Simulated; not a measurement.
# PtSnHf, PBE: a self-consistent calculation at fixed positions

Program: an electronic-structure code (development build), plane waves with its own PAW datasets. The cell matches entry 1522662 of the Crystallography Open Database, at 0.982 times its volume per atom.

## Input

Lengths are in Å, energies in eV and positions fractional. Keys for the starting density, mixing and convergence are left out.

```yaml
crystal:
  lattice:
    - [0.0, 3.136291, 3.136291]
    - [3.136291, 0.0, 3.136291]
    - [3.136291, 3.136291, 0.0]
  atoms:
    - { symbol: Pt, position: [0.5, 0.5, 0.5] }
    - { symbol: Sn, position: [0.0, 0.0, 0.0] }
    - { symbol: Hf, position: [0.25, 0.25, 0.25] }
kpoints:
  mp_grid: { grid: [5, 5, 5], shift: [0.0, 0.0, 0.0] }
magnetization:
  spin_polarized: false
scf:
  occupations: { method: fermi_dirac }
  lower_state_search: "off"
hamiltonian:
  pseudopotentials: { kind: paw }
  xc: pbe
basis:
  ecutwfc: 420
```

## Result

- Free energy: -34269.0128 eV per cell, -11423.0043 eV per atom (its zero depends on the PAW datasets)
- Energy extrapolated to zero smearing: -34268.9881 eV per cell
- Valence electrons: 58
- k-points at the start of the run: 10
- Spin: not polarised

Electrons near each atom are the smooth valence density's integral over a sphere (radii in Å: Pt 1.40, Sn 1.40, Hf 1.40). The spheres may overlap, only waves up to 11 Å⁻¹ are summed, and the values aren't ionic charges.

| Atom | Electrons |
|---|---|
| Pt 1 | 17.08 |
| Sn 2 | 12.56 |
| Hf 3 | 24.33 |

Long-wave Fourier components of the smooth valence density, as its integral over the cell times exp(-iG·r), in electrons:

| h k l | d, Å | Re | Im |
|---|---|---|---|
| 1 1 1 | 3.622 | -3.19 | 19.4 |
| 0 0 1 | 3.622 | -3.19 | -19.4 |
| 0 1 0 | 3.622 | -3.19 | -19.4 |
| 1 0 0 | 3.622 | -3.19 | -19.4 |
| 0 1 1 | 3.136 | 1.84 | 0.00 |
| 1 0 1 | 3.136 | 1.84 | 0.00 |
| 1 1 0 | 3.136 | 1.84 | 0.00 |
| 0 1 -1 | 2.218 | 27.1 | 0.00 |
| 1 0 -1 | 2.218 | 27.1 | 0.00 |
| 1 1 2 | 2.218 | 27.1 | 0.00 |
| 1 2 1 | 2.218 | 27.1 | 0.00 |
| 1 -1 0 | 2.218 | 27.1 | 0.00 |
| 2 1 1 | 2.218 | 27.1 | 0.00 |
| 0 2 1 | 1.891 | -0.90 | 11.3 |

This state isn't known to be the ground state.
